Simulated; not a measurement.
# In5IrEr, PBE: a self-consistent calculation at fixed positions

Program: an electronic-structure code (development build), plane waves with its own PAW datasets. The cell is a known structure type with other elements put in, then strained and with its atoms displaced. It was generated, and needn't be a real material.

## Input

Lengths are in Å, energies in eV and positions fractional. Keys for the starting density, mixing and convergence are left out.

```yaml
crystal:
  lattice:
    - [4.534961, -0.004271, 0.078419]
    - [-0.004271, 4.536934, -0.126074]
    - [0.125652, -0.202011, 7.299367]
  atoms:
    - { symbol: In, position: [0.582555, 0.494087, 0.027348] }
    - { symbol: Ir, position: [0.019057, 0.984749, 0.456806] }
    - { symbol: In, position: [0.553697, 0.033676, 0.270174] }
    - { symbol: In, position: [0.948922, 0.496048, 0.288038] }
    - { symbol: In, position: [0.537016, 0.000565, 0.711187] }
    - { symbol: In, position: [0.995256, 0.489469, 0.708272] }
    - { symbol: Er, position: [0.0241, 0.002347, 0.994881] }
kpoints:
  mp_grid: { grid: [4, 4, 3], shift: [0.0, 0.5, 0.5] }
magnetization:
  spin_polarized: false
scf:
  occupations: { method: fermi_dirac }
  lower_state_search: "off"
hamiltonian:
  pseudopotentials: { kind: paw }
  xc: pbe
basis:
  ecutwfc: 420
```

## Result

- Free energy: -52010.8572 eV per cell, -7430.1225 eV per atom (its zero depends on the PAW datasets)
- Energy extrapolated to zero smearing: -52010.5867 eV per cell
- Valence electrons: 104
- k-points at the start of the run: 24
- Spin: not polarised

Electrons near each atom are the smooth valence density's integral over a sphere (radii in Å: In 1.40, Ir 1.40, Er 1.40). The spheres may overlap, only waves up to 11 Å⁻¹ are summed, and the values aren't ionic charges.

| Atom | Electrons |
|---|---|
| In 1 | 11.72 |
| Ir 2 | 16.08 |
| In 3 | 11.77 |
| In 4 | 11.83 |
| In 5 | 11.52 |
| In 6 | 11.54 |
| Er 7 | 20.20 |

Long-wave Fourier components of the smooth valence density, as its integral over the cell times exp(-iG·r), in electrons:

| h k l | d, Å | Re | Im |
|---|---|---|---|
| 0 0 1 | 7.288 | 6.69 | -5.83 |
| 1 0 0 | 4.533 | 22.7 | 9.64 |
| 0 1 0 | 4.532 | 21.1 | -2.36 |
| 0 1 -1 | 3.948 | -1.69 | -0.14 |
| 1 0 1 | 3.910 | -0.28 | 0.67 |
| 1 0 -1 | 3.791 | -8.00 | 2.78 |
| 0 1 1 | 3.756 | -3.95 | -2.37 |
| 0 0 2 | 3.644 | 3.01 | 1.95 |
| 1 -1 0 | 3.206 | 0.81 | -7.71 |
| 1 1 0 | 3.204 | 2.57 | -3.85 |
| 1 -1 1 | 3.006 | 13.4 | -7.20 |
| 1 1 -1 | 2.949 | 17.5 | -1.30 |
| 0 1 -2 | 2.920 | 15.3 | -4.62 |
| 1 1 1 | 2.917 | 17.0 | -10.0 |

This state isn't known to be the ground state.
